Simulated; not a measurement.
# ErBRh3, a composed functional: a self-consistent calculation at fixed positions

Program: an electronic-structure code (development build), plane waves with its own PAW datasets. The cell matches entry 1511104 of the Crystallography Open Database, at 1.002 times its volume per atom.

## Input

Lengths are in Å, energies in eV and positions fractional. Keys for the starting density, mixing and convergence are left out.

```yaml
crystal:
  lattice:
    - [4.157018, 0.0, 0.0]
    - [0.0, 4.157018, 0.0]
    - [0.0, 0.0, 4.157018]
  atoms:
    - { symbol: Er, position: [0.0, 0.0, 0.0] }
    - { symbol: B, position: [0.5, 0.5, 0.5] }
    - { symbol: Rh, position: [0.0, 0.5, 0.5] }
    - { symbol: Rh, position: [0.5, 0.0, 0.5] }
    - { symbol: Rh, position: [0.5, 0.5, 0.0] }
kpoints:
  mp_grid: { grid: [4, 4, 4], shift: [0.5, 0.5, 0.5] }
magnetization:
  spin_polarized: false
scf:
  occupations: { method: fermi_dirac }
  lower_state_search: "off"
hamiltonian:
  pseudopotentials: { kind: paw }
  xc: { exchange: rpbe, correlation: none }
basis:
  ecutwfc: 420
```

## Result

- Free energy: -31178.5023 eV per cell, -6235.7005 eV per atom (its zero depends on the PAW datasets)
- Energy extrapolated to zero smearing: -31178.1572 eV per cell
- Valence electrons: 76
- k-points at the start of the run: 4
- Spin: not polarised

Electrons near each atom are the smooth valence density's integral over a sphere (radii in Å: Er 1.40, B 1.15, Rh 1.40). The spheres may overlap, only waves up to 11 Å⁻¹ are summed, and the values aren't ionic charges.

| Atom | Electrons |
|---|---|
| Er 1 | 20.13 |
| B 2 | 3.52 |
| Rh 3 | 16.52 |
| Rh 4 | 16.52 |
| Rh 5 | 16.52 |

Long-wave Fourier components of the smooth valence density, as its integral over the cell times exp(-iG·r), in electrons:

| h k l | d, Å | Re | Im |
|---|---|---|---|
| 0 0 1 | 4.157 | 2.06 | 0.00 |
| 0 1 0 | 4.157 | 2.06 | 0.00 |
| 1 0 0 | 4.157 | 2.06 | 0.00 |
| 0 1 1 | 2.939 | 5.10 | 0.00 |
| 0 1 -1 | 2.939 | 5.10 | 0.00 |
| 1 0 1 | 2.939 | 5.10 | 0.00 |
| 1 0 -1 | 2.939 | 5.10 | 0.00 |
| 1 1 0 | 2.939 | 5.10 | 0.00 |
| 1 -1 0 | 2.939 | 5.10 | 0.00 |
| 1 1 1 | 2.400 | 37.0 | 0.00 |
| 1 1 -1 | 2.400 | 37.0 | 0.00 |
| 1 -1 1 | 2.400 | 37.0 | 0.00 |
| 1 -1 -1 | 2.400 | 37.0 | 0.00 |
| 0 0 2 | 2.079 | 32.4 | 0.00 |

This state isn't known to be the ground state.
